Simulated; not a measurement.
# Ba4P2Sn2N2, a composed functional: a self-consistent calculation at fixed positions

Program: an electronic-structure code (development build), plane waves with its own PAW datasets. The cell is a known structure type with other elements put in, at an estimated volume. It was generated, and needn't be a real material.

## Input

Lengths are in Å, energies in eV and positions fractional. Keys for the starting density, mixing and convergence are left out.

```yaml
crystal:
  lattice:
    - [7.441286, 0.0, 0.0]
    - [0.0, 4.321674, 0.0]
    - [-3.092255, 0.0, 9.047204]
  atoms:
    - { symbol: Ba, position: [0.7962, 0.25, 0.0384] }
    - { symbol: Ba, position: [0.2038, 0.75, 0.9616] }
    - { symbol: Ba, position: [0.8108, 0.25, 0.6173] }
    - { symbol: Ba, position: [0.1892, 0.75, 0.3827] }
    - { symbol: P, position: [0.3403, 0.25, 0.7034] }
    - { symbol: P, position: [0.6597, 0.75, 0.2966] }
    - { symbol: Sn, position: [0.4609, 0.25, 0.2464] }
    - { symbol: Sn, position: [0.5391, 0.75, 0.7536] }
    - { symbol: "N", position: [0.185, 0.25, 0.174] }
    - { symbol: "N", position: [0.815, 0.75, 0.826] }
kpoints:
  mp_grid: { grid: [3, 4, 2], shift: [0.5, 0.5, 0.0] }
magnetization:
  spin_polarized: false
scf:
  occupations: { method: fermi_dirac, width: 0.0139 }
  lower_state_search: "off"
hamiltonian:
  pseudopotentials: { kind: paw }
  xc: { exchange: { pbe: 0.2, rpbe: 0.8 }, correlation: lyp }
basis:
  ecutwfc: 420
```

## Result

- Free energy: -38157.6503 eV per cell, -3815.7650 eV per atom (its zero depends on the PAW datasets)
- Energy extrapolated to zero smearing: -38157.6490 eV per cell
- Valence electrons: 88
- k-points at the start of the run: 8
- Spin: not polarised

Electrons near each atom are the smooth valence density's integral over a sphere (radii in Å: Ba 1.40, P 1.39, Sn 1.40, N 1.02). The spheres may overlap, only waves up to 11 Å⁻¹ are summed, and the values aren't ionic charges.

| Atom | Electrons |
|---|---|
| Ba 1 | 7.40 |
| Ba 2 | 7.40 |
| Ba 3 | 7.38 |
| Ba 4 | 7.38 |
| P 5 | 4.43 |
| P 6 | 4.43 |
| Sn 7 | 12.63 |
| Sn 8 | 12.63 |
| N 9 | 4.79 |
| N 10 | 4.79 |

Long-wave Fourier components of the smooth valence density, as its integral over the cell times exp(-iG·r), in electrons:

| h k l | d, Å | Re | Im |
|---|---|---|---|
| 0 0 1 | 9.047 | 6.48 | 0.00 |
| 1 0 0 | 7.041 | -14.6 | 0.00 |
| 1 0 -1 | 6.707 | 15.7 | 0.00 |
| 1 0 1 | 4.848 | -9.50 | 0.00 |
| 1 0 -2 | 4.530 | 18.8 | 0.00 |
| 0 0 2 | 4.524 | -20.3 | 0.00 |
| 0 1 1 | 3.900 | -17.4 | 0.00 |
| 0 1 -1 | 3.900 | 17.4 | 0.00 |
| 2 0 -1 | 3.712 | 0.30 | 0.00 |
| 1 1 0 | 3.683 | 1.13 | 0.00 |
| 1 -1 0 | 3.683 | -1.13 | 0.00 |
| 1 1 -1 | 3.633 | -14.4 | 0.00 |
| 1 -1 -1 | 3.633 | 14.4 | 0.00 |
| 2 0 0 | 3.521 | -5.00 | 0.00 |

This state isn't known to be the ground state.
